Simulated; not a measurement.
# Cs2MoBr6Na, a composed functional: a self-consistent calculation at fixed positions

Program: an electronic-structure code (development build), plane waves with its own PAW datasets. The cell is a known structure type with other elements put in, at an estimated volume. It was generated, and needn't be a real material.

## Input

Lengths are in Å, energies in eV and positions fractional. Keys for the starting density, mixing and convergence are left out.

```yaml
crystal:
  lattice:
    - [0.0, 5.42182, 5.42182]
    - [5.42182, 0.0, 5.42182]
    - [5.42182, 5.42182, 0.0]
  atoms:
    - { symbol: Cs, position: [0.75, 0.75, 0.75] }
    - { symbol: Cs, position: [0.25, 0.25, 0.25] }
    - { symbol: Mo, position: [0.5, 0.5, 0.5] }
    - { symbol: Br, position: [0.26496, 0.73504, 0.73504] }
    - { symbol: Br, position: [0.73504, 0.26496, 0.73504] }
    - { symbol: Br, position: [0.73504, 0.26496, 0.26496] }
    - { symbol: Br, position: [0.26496, 0.73504, 0.26496] }
    - { symbol: Br, position: [0.73504, 0.73504, 0.26496] }
    - { symbol: Br, position: [0.26496, 0.26496, 0.73504] }
    - { symbol: Na, position: [0.0, 0.0, 0.0] }
kpoints:
  mp_grid: { grid: [3, 3, 3], shift: [0.0, 0.0, 0.0] }
magnetization:
  spin_polarized: false
scf:
  occupations: { method: gaussian, width: 0.2726 }
  lower_state_search: "off"
hamiltonian:
  pseudopotentials: { kind: paw }
  xc: { exchange: { b88: 0.74, rpbe: 0.26 }, correlation: lyp }
basis:
  ecutwfc: 420
```

## Result

- Free energy: -34600.4817 eV per cell, -3460.0482 eV per atom (its zero depends on the PAW datasets)
- Energy extrapolated to zero smearing: -34600.2817 eV per cell
- Valence electrons: 83
- k-points at the start of the run: 4
- Spin: not polarised

Electrons near each atom are the smooth valence density's integral over a sphere (radii in Å: Cs 1.40, Mo 1.40, Br 1.40, Na 1.40). The spheres may overlap, only waves up to 11 Å⁻¹ are summed, and the values aren't ionic charges.

| Atom | Electrons |
|---|---|
| Cs 1 | 6.68 |
| Cs 2 | 6.68 |
| Mo 3 | 12.55 |
| Br 4 | 6.16 |
| Br 5 | 6.16 |
| Br 6 | 6.16 |
| Br 7 | 6.16 |
| Br 8 | 6.16 |
| Br 9 | 6.16 |
| Na 10 | 8.27 |

Long-wave Fourier components of the smooth valence density, as its integral over the cell times exp(-iG·r), in electrons:

| h k l | d, Å | Re | Im |
|---|---|---|---|
| 0 0 1 | 6.261 | -7.05 | 0.00 |
| 0 1 0 | 6.261 | -7.05 | 0.00 |
| 1 0 0 | 6.261 | -7.05 | 0.00 |
| 1 1 1 | 6.261 | -7.05 | 0.00 |
| 0 1 1 | 5.422 | 17.9 | 0.00 |
| 1 0 1 | 5.422 | 17.9 | 0.00 |
| 1 1 0 | 5.422 | 17.9 | 0.00 |
| 0 1 -1 | 3.834 | 17.4 | 0.00 |
| 1 0 -1 | 3.834 | 17.4 | 0.00 |
| 1 1 2 | 3.834 | 17.4 | 0.00 |
| 1 2 1 | 3.834 | 17.4 | 0.00 |
| 1 -1 0 | 3.834 | 17.4 | 0.00 |
| 2 1 1 | 3.834 | 17.4 | 0.00 |
| 0 1 2 | 3.269 | -0.88 | 0.00 |

This state isn't known to be the ground state.
